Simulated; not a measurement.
# OsNiO6Sr2, a composed functional: a self-consistent calculation at fixed positions

Program: an electronic-structure code (development build), plane waves with its own PAW datasets. The cell is a known structure type with other elements put in, then strained and with its atoms displaced. It was generated, and needn't be a real material.

## Input

Lengths are in Å, energies in eV and positions fractional. Keys for the starting density, mixing and convergence are left out.

```yaml
crystal:
  lattice:
    - [0.007446, 5.503559, -0.00422]
    - [5.51035, 0.007446, 0.002818]
    - [2.756886, 2.758515, -3.931937]
  atoms:
    - { symbol: Os, position: [0.511844, 0.498495, 0.019427] }
    - { symbol: Ni, position: [0.983964, 0.985074, 0.015195] }
    - { symbol: O, position: [0.241635, 0.289103, 0.985932] }
    - { symbol: O, position: [0.284865, 0.771902, 0.999798] }
    - { symbol: O, position: [0.790258, 0.705913, 0.986329] }
    - { symbol: O, position: [0.722069, 0.22765, 0.997697] }
    - { symbol: O, position: [0.241109, 0.263545, 0.486488] }
    - { symbol: O, position: [0.757605, 0.758139, 0.516675] }
    - { symbol: Sr, position: [0.742701, 0.248046, 0.510059] }
    - { symbol: Sr, position: [0.245719, 0.74996, 0.522248] }
kpoints:
  mp_grid: { grid: [4, 4, 5], shift: [0.0, 0.0, 0.0] }
magnetization:
  spin_polarized: false
scf:
  occupations: { method: fermi_dirac }
  lower_state_search: "off"
hamiltonian:
  pseudopotentials: { kind: paw }
  xc: { exchange: { rpbe: 0.12, b88: 0.88 }, correlation: pbe }
basis:
  ecutwfc: 420
```

## Result

- Free energy: -27795.1197 eV per cell, -2779.5120 eV per atom (its zero depends on the PAW datasets)
- Energy extrapolated to zero smearing: -27794.9918 eV per cell
- Valence electrons: 90
- k-points at the start of the run: 42
- Spin: not polarised

Electrons near each atom are the smooth valence density's integral over a sphere (radii in Å: Os 1.40, Ni 1.38, O 0.95, Sr 1.40). The spheres may overlap, only waves up to 11 Å⁻¹ are summed, and the values aren't ionic charges.

| Atom | Electrons |
|---|---|
| Os 1 | 16.08 |
| Ni 2 | 17.99 |
| O 3 | 5.68 |
| O 4 | 5.71 |
| O 5 | 5.84 |
| O 6 | 5.75 |
| O 7 | 5.76 |
| O 8 | 5.71 |
| Sr 9 | 8.06 |
| Sr 10 | 8.09 |

Long-wave Fourier components of the smooth valence density, as its integral over the cell times exp(-iG·r), in electrons:

| h k l | d, Å | Re | Im |
|---|---|---|---|
| 0 1 0 | 4.515 | 2.22 | 1.31 |
| 1 0 1 | 4.512 | 2.44 | 2.23 |
| 0 1 1 | 4.510 | 1.13 | 1.04 |
| 1 0 0 | 4.505 | 3.57 | 2.26 |
| 0 0 1 | 3.931 | 24.0 | -0.43 |
| 1 1 1 | 3.899 | 23.1 | -0.74 |
| 1 -1 0 | 3.889 | 22.9 | -1.27 |
| 1 1 2 | 2.769 | 20.2 | -3.87 |
| 1 1 0 | 2.768 | 20.3 | 3.46 |
| 1 -1 1 | 2.767 | 20.1 | -4.04 |
| 1 -1 -1 | 2.762 | 19.9 | 0.74 |
| 0 2 1 | 2.755 | 22.2 | -2.58 |
| 2 0 1 | 2.752 | 21.4 | 0.15 |
| 0 1 -1 | 2.368 | 5.10 | 1.44 |

This state isn't known to be the ground state.
